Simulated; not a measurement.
# Ba2S2Sb2, r2SCAN: a self-consistent calculation at fixed positions

Program: an electronic-structure code (development build), plane waves with its own PAW datasets. The cell is a known structure type with other elements put in, at an estimated volume. It was generated, and needn't be a real material.

## Input

Lengths are in Å, energies in eV and positions fractional. Keys for the starting density, mixing and convergence are left out.

```yaml
crystal:
  lattice:
    - [2.367286, 4.100256, 0.0]
    - [-2.367286, 4.100256, 0.0]
    - [0.0, 0.0, 9.284891]
  atoms:
    - { symbol: Ba, position: [0.0, 0.0, 0.0] }
    - { symbol: Ba, position: [0.0, 0.0, 0.5] }
    - { symbol: S, position: [0.3333, 0.3334, 0.25] }
    - { symbol: S, position: [0.6666, 0.6667, 0.75] }
    - { symbol: Sb, position: [0.3333, 0.3334, 0.75] }
    - { symbol: Sb, position: [0.6666, 0.6667, 0.25] }
kpoints:
  mp_grid: { grid: [5, 5, 2], shift: [0.0, 0.0, 0.5] }
magnetization:
  spin_polarized: false
scf:
  occupations: { method: fermi_dirac, width: 0.0464 }
  lower_state_search: "off"
hamiltonian:
  pseudopotentials: { kind: paw }
  xc: r2scan
basis:
  ecutwfc: 500
```

## Result

- Free energy: -26744.1723 eV per cell, -4457.3620 eV per atom (its zero depends on the PAW datasets)
- Energy extrapolated to zero smearing: -26744.1601 eV per cell
- Valence electrons: 62
- k-points at the start of the run: 9
- Spin: not polarised

Electrons near each atom are the smooth valence density's integral over a sphere (radii in Å: Ba 1.40, S 1.32, Sb 1.40). The spheres may overlap, only waves up to 11 Å⁻¹ are summed, and the values aren't ionic charges.

| Atom | Electrons |
|---|---|
| Ba 1 | 7.36 |
| Ba 2 | 7.36 |
| S 3 | 5.25 |
| S 4 | 5.25 |
| Sb 5 | 13.11 |
| Sb 6 | 13.11 |

Long-wave Fourier components of the smooth valence density, as its integral over the cell times exp(-iG·r), in electrons:

| h k l | d, Å | Re | Im |
|---|---|---|---|
| 0 0 2 | 4.642 | -19.9 | 0.00 |
| 0 1 0 | 4.100 | -4.42 | 0.00 |
| 1 0 0 | 4.100 | -4.42 | 0.00 |
| 1 1 0 | 4.100 | -4.41 | 0.00 |
| 0 1 1 | 3.751 | 11.9 | 0.00 |
| 0 1 -1 | 3.751 | -11.9 | 0.00 |
| 1 0 1 | 3.751 | 11.9 | 0.00 |
| 1 0 -1 | 3.751 | -11.9 | 0.00 |
| 1 1 1 | 3.751 | -11.9 | 0.00 |
| 1 1 -1 | 3.751 | 11.9 | 0.00 |
| 0 1 2 | 3.073 | 18.8 | 0.00 |
| 0 1 -2 | 3.073 | 18.8 | 0.00 |
| 1 0 2 | 3.073 | 18.8 | 0.00 |
| 1 0 -2 | 3.073 | 18.8 | 0.00 |

This state isn't known to be the ground state.
